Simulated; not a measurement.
# Rb2V2Cr2O8, r2SCAN: a self-consistent calculation at fixed positions

Program: an electronic-structure code (development build), plane waves with its own PAW datasets. The cell is a known structure type with other elements put in, then strained and with its atoms displaced. It was generated, and needn't be a real material.

## Input

Lengths are in Å, energies in eV and positions fractional. Keys for the starting density, mixing and convergence are left out.

```yaml
crystal:
  lattice:
    - [5.577989, -0.047727, -0.014537]
    - [-2.830327, 4.820915, 0.010406]
    - [-0.024396, 0.00608, 9.034157]
  atoms:
    - { symbol: Rb, position: [0.025962, 0.012773, 0.991711] }
    - { symbol: Rb, position: [0.996416, 0.00145, 0.493402] }
    - { symbol: V, position: [0.334864, 0.674074, 0.175688] }
    - { symbol: V, position: [0.667953, 0.341579, 0.691341] }
    - { symbol: Cr, position: [0.320397, 0.651864, 0.790352] }
    - { symbol: Cr, position: [0.675373, 0.342177, 0.293881] }
    - { symbol: O, position: [0.338965, 0.671433, 0.964361] }
    - { symbol: O, position: [0.686219, 0.3397, 0.469485] }
    - { symbol: O, position: [0.401123, 0.36638, 0.236082] }
    - { symbol: O, position: [0.633206, 0.036577, 0.236573] }
    - { symbol: O, position: [0.965474, 0.603393, 0.239123] }
    - { symbol: O, position: [0.35989, 0.392449, 0.736681] }
    - { symbol: O, position: [0.018211, 0.612905, 0.736685] }
    - { symbol: O, position: [0.609753, 0.977165, 0.732691] }
kpoints:
  mp_grid: { grid: [4, 4, 2], shift: [0.0, 0.5, 0.0] }
magnetization:
  spin_polarized: false
scf:
  occupations: { method: cold, width: 0.0233 }
  lower_state_search: "off"
hamiltonian:
  pseudopotentials: { kind: paw }
  xc: r2scan
basis:
  ecutwfc: 500
```

## Result

- Free energy: -23709.1548 eV per cell, -1693.5111 eV per atom (its zero depends on the PAW datasets)
- Energy extrapolated to zero smearing: -23709.1550 eV per cell
- Valence electrons: 120
- k-points at the start of the run: 16
- Spin: not polarised

Electrons near each atom are the smooth valence density's integral over a sphere (radii in Å: Rb 1.40, V 1.40, Cr 1.40, O 0.95). The spheres may overlap, only waves up to 11 Å⁻¹ are summed, and the values aren't ionic charges.

| Atom | Electrons |
|---|---|
| Rb 1 | 7.46 |
| Rb 2 | 7.46 |
| V 3 | 12.62 |
| V 4 | 12.92 |
| Cr 5 | 16.81 |
| Cr 6 | 17.13 |
| O 7 | 5.91 |
| O 8 | 5.86 |
| O 9 | 5.77 |
| O 10 | 5.79 |
| O 11 | 5.86 |
| O 12 | 5.83 |
| O 13 | 5.87 |
| O 14 | 5.72 |

Long-wave Fourier components of the smooth valence density, as its integral over the cell times exp(-iG·r), in electrons:

| h k l | d, Å | Re | Im |
|---|---|---|---|
| 0 0 1 | 9.034 | 0.54 | 0.81 |
| 1 -1 0 | 4.858 | -20.5 | -0.50 |
| 0 1 0 | 4.796 | -21.9 | -1.20 |
| 1 0 0 | 4.786 | -18.1 | 0.18 |
| 0 0 2 | 4.517 | -43.1 | -3.86 |
| 1 -1 -1 | 4.288 | 8.65 | 19.5 |
| 1 -1 1 | 4.269 | -8.72 | 20.2 |
| 0 1 1 | 4.239 | -6.33 | 18.4 |
| 1 0 -1 | 4.236 | -9.72 | -22.8 |
| 0 1 -1 | 4.234 | 6.70 | 21.6 |
| 1 0 1 | 4.222 | 7.37 | -21.8 |
| 1 -1 -2 | 3.317 | 22.5 | -0.20 |
| 1 -1 2 | 3.299 | 24.5 | 2.39 |
| 1 0 -2 | 3.291 | 23.5 | -3.99 |

This state isn't known to be the ground state.
